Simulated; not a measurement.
# SrNiO3, PBE: a self-consistent calculation at fixed positions

Program: an electronic-structure code (development build), plane waves with its own PAW datasets. The cell is a known structure type with other elements put in, then strained and with its atoms displaced. It was generated, and needn't be a real material.

## Input

Lengths are in Å, energies in eV and positions fractional. Keys for the starting density, mixing and convergence are left out.

```yaml
crystal:
  lattice:
    - [3.804485, -0.037589, 0.012582]
    - [-0.037589, 3.80505, -0.00422]
    - [0.012582, -0.00422, 3.751862]
  atoms:
    - { symbol: Sr, position: [0.068622, 0.995924, 0.959957] }
    - { symbol: Ni, position: [0.476748, 0.527205, 0.426006] }
    - { symbol: O, position: [0.433181, 0.541885, 0.962832] }
    - { symbol: O, position: [0.007674, 0.503729, 0.509334] }
    - { symbol: O, position: [0.510538, 0.060233, 0.453778] }
kpoints:
  mp_grid: { grid: [5, 5, 5], shift: [0.5, 0.5, 0.0] }
magnetization:
  spin_polarized: false
scf:
  occupations: { method: fermi_dirac }
  lower_state_search: "off"
hamiltonian:
  pseudopotentials: { kind: paw }
  xc: pbe
basis:
  ecutwfc: 420
```

## Result

- Free energy: -11085.6008 eV per cell, -2217.1202 eV per atom (its zero depends on the PAW datasets)
- Energy extrapolated to zero smearing: -11085.5474 eV per cell
- Valence electrons: 46
- k-points at the start of the run: 63
- Spin: not polarised

Electrons near each atom are the smooth valence density's integral over a sphere (radii in Å: Sr 1.40, Ni 1.38, O 0.95). The spheres may overlap, only waves up to 11 Å⁻¹ are summed, and the values aren't ionic charges.

| Atom | Electrons |
|---|---|
| Sr 1 | 8.26 |
| Ni 2 | 19.01 |
| O 3 | 5.72 |
| O 4 | 5.63 |
| O 5 | 5.66 |

Long-wave Fourier components of the smooth valence density, as the integral over the cell of the density times exp(-iG·r), in electrons:

| h k l | d, Å | Re | Im |
|---|---|---|---|
| 0 1 0 | 3.804 | -13.7 | 2.21 |
| 1 0 0 | 3.804 | -13.7 | -6.62 |
| 0 0 1 | 3.752 | -12.3 | -5.06 |
| 1 -1 0 | 2.717 | 10.9 | 3.63 |
| 1 0 1 | 2.680 | 10.9 | 5.38 |
| 0 1 -1 | 2.674 | 11.3 | -3.73 |
| 0 1 1 | 2.668 | 11.8 | 4.93 |
| 1 1 0 | 2.664 | 12.5 | 0.83 |
| 1 0 -1 | 2.662 | 10.7 | -8.75 |
| 1 -1 1 | 2.207 | 3.17 | -4.15 |
| 1 -1 -1 | 2.194 | 0.92 | 1.51 |
| 1 1 1 | 2.175 | 2.47 | -4.88 |
| 1 1 -1 | 2.169 | 1.58 | 1.01 |
| 0 2 0 | 1.902 | 18.6 | -6.73 |

This state isn't known to be the ground state. Spin polarisation was switched off, and a magnetic state may lie much lower.
